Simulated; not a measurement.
# S4P4I4, PBE with spin-orbit coupling: a self-consistent calculation at fixed positions

Program: an electronic-structure code (development build), plane waves with its own PAW datasets. The cell is a known structure type with other elements put in, then strained and with its atoms displaced. It was generated, and needn't be a real material.

## Input

Lengths are in Å, energies in eV and positions fractional. Keys for the starting density, mixing and convergence are left out.

```yaml
crystal:
  lattice:
    - [8.3635, -0.000642, -0.000556]
    - [-0.000764, 9.94526, 0.000113]
    - [-0.000268, 4.6e-05, 4.025237]
  atoms:
    - { symbol: S, position: [0.823962, 0.055751, 0.270429] }
    - { symbol: S, position: [0.177887, 0.960426, 0.764224] }
    - { symbol: S, position: [0.357834, 0.441713, 0.226712] }
    - { symbol: S, position: [0.659474, 0.559075, 0.699038] }
    - { symbol: P, position: [0.121754, 0.12243, 0.281251] }
    - { symbol: P, position: [0.867836, 0.878049, 0.746604] }
    - { symbol: P, position: [0.616743, 0.401209, 0.258759] }
    - { symbol: P, position: [0.380389, 0.621436, 0.76585] }
    - { symbol: I, position: [0.498688, 0.84187, 0.258248] }
    - { symbol: I, position: [0.485437, 0.190519, 0.732695] }
    - { symbol: I, position: [0.00682, 0.658607, 0.244199] }
    - { symbol: I, position: [0.011353, 0.320628, 0.735981] }
kpoints:
  mp_grid: { grid: [2, 2, 5], shift: [0.0, 0.5, 0.5] }
magnetization:
  noncollinear: true
  spin_orbit: true
scf:
  occupations: { method: fermi_dirac }
hamiltonian:
  pseudopotentials: { kind: paw_fr }
  xc: pbe
basis:
  ecutwfc: 420
```

## Result

- Free energy: -36691.7422 eV per cell, -3057.6452 eV per atom (its zero depends on the PAW datasets)
- Energy extrapolated to zero smearing: -36691.7296 eV per cell
- Valence electrons: 112
- k-points at the start of the run: 10
- Spin: spinor wavefunctions, with every site's spin moment under 0.01 μB

Electrons near each atom are the smooth valence density's integral over a sphere (radii in Å: S 1.32, P 1.39, I 1.40). The spheres may overlap, only waves up to 11 Å⁻¹ are summed, and the values aren't ionic charges.

| Atom | Electrons |
|---|---|
| S 1 | 4.97 |
| S 2 | 5.00 |
| S 3 | 5.16 |
| S 4 | 5.11 |
| P 5 | 3.91 |
| P 6 | 3.74 |
| P 7 | 4.17 |
| P 8 | 3.88 |
| I 9 | 14.96 |
| I 10 | 14.98 |
| I 11 | 14.98 |
| I 12 | 15.01 |

Long-wave Fourier components of the smooth valence density, as its integral over the cell times exp(-iG·r), in electrons:

| h k l | d, Å | Re | Im |
|---|---|---|---|
| 0 1 0 | 9.945 | -1.18 | -2.54 |
| 1 0 0 | 8.364 | -1.75 | -2.92 |
| 1 -1 0 | 6.402 | -7.83 | -0.22 |
| 1 1 0 | 6.401 | -12.5 | -0.36 |
| 0 2 0 | 4.973 | -15.0 | 0.41 |
| 1 -2 0 | 4.274 | 0.01 | 7.41 |
| 1 2 0 | 4.274 | 0.09 | -3.45 |
| 2 0 0 | 4.182 | 43.5 | -0.11 |
| 0 0 1 | 4.025 | -3.86 | -0.19 |
| 2 -1 0 | 3.855 | -1.88 | 4.06 |
| 2 1 0 | 3.855 | -4.55 | 0.19 |
| 0 1 1 | 3.731 | 30.3 | 1.86 |
| 0 1 -1 | 3.731 | -31.5 | 2.40 |
| 1 0 -1 | 3.627 | -0.84 | -2.00 |

This state isn't known to be the ground state.
